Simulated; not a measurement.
# Ni2P2Pr, PBE +U: a self-consistent calculation at fixed positions

Program: an electronic-structure code (development build), plane waves with its own PAW datasets. The cell matches entry 1538580 of the Crystallography Open Database, at 1.009 times its volume per atom.

## Input

Lengths are in Å, energies in eV and positions fractional. Keys for the starting density, mixing and convergence are left out.

```yaml
crystal:
  lattice:
    - [-1.9817992, 1.9817992, 4.76043012]
    - [1.9817992, -1.9817992, 4.76043012]
    - [1.9817992, 1.9817992, -4.76043012]
  atoms:
    - { symbol: Ni, position: [0.75, 0.25, 0.5], spin: 2.0 }
    - { symbol: Ni, position: [0.25, 0.75, 0.5], spin: -2.0 }
    - { symbol: P, position: [0.375, 0.375, 0.0], spin: 0.0 }
    - { symbol: P, position: [0.625, 0.625, 0.0], spin: 0.0 }
    - { symbol: Pr, position: [0.0, 0.0, 0.0], spin: 2.0 }
kpoints:
  mp_grid: { grid: [5, 5, 6], shift: [0.0, 0.0, 0.0] }
magnetization:
  spin_polarized: true
scf:
  occupations: { method: fermi_dirac }
hamiltonian:
  pseudopotentials: { kind: paw }
  xc: pbe
  hubbard:
    projectors: all-electron-ortho-atomic
    sites: [{ species: Ni, l: d, u_eff: 2.54 }]
basis:
  ecutwfc: 420
```

## Result

- Free energy: -20128.0890 eV per cell, -4025.6178 eV per atom (its zero depends on the PAW datasets)
- Energy extrapolated to zero smearing: -20127.9790 eV per cell
- Valence electrons: 59
- k-points at the start of the run: 48
- Spin: collinear
- Total spin moment of the cell: about 2.0 μB

Electrons near each atom are the smooth valence density's integral over a sphere (radii in Å: Ni 1.38, P 1.39, Pr 1.40). The spheres may overlap, only waves up to 11 Å⁻¹ are summed, and the values aren't ionic charges. The spin moments are the program's own, from other spheres that don't overlap.

| Atom | Electrons | Spin moment, μB |
|---|---|---|
| Ni 1 | 18.04 | -0.03 |
| Ni 2 | 18.04 | -0.03 |
| P 3 | 4.88 | -0.01 |
| P 4 | 4.88 | -0.01 |
| Pr 5 | 10.52 | 1.93 |

Long-wave Fourier components of the smooth valence density, as its integral over the cell times exp(-iG·r), in electrons:

| h k l | d, Å | Re | Im |
|---|---|---|---|
| 1 1 -1 | 4.760 | -23.0 | 0.00 |
| 0 1 0 | 3.659 | 3.63 | 0.00 |
| 0 1 -1 | 3.659 | 3.63 | 0.00 |
| 1 0 0 | 3.659 | 3.63 | 0.00 |
| 1 0 -1 | 3.659 | 3.63 | 0.00 |
| 0 0 1 | 2.803 | -18.5 | 0.00 |
| 1 -1 0 | 2.803 | -18.5 | 0.00 |
| 1 2 -2 | 2.477 | 5.52 | 0.00 |
| 1 2 -1 | 2.477 | 5.52 | 0.00 |
| 2 1 -2 | 2.477 | 5.52 | 0.00 |
| 2 1 -1 | 2.477 | 5.52 | 0.00 |
| 0 2 -1 | 2.415 | 28.0 | 0.00 |
| 1 1 0 | 2.415 | 28.0 | 0.00 |
| 1 1 -2 | 2.415 | 28.0 | 0.00 |

This state isn't known to be the ground state. An open f shell has many self-consistent states, and a run often ends in a higher one.
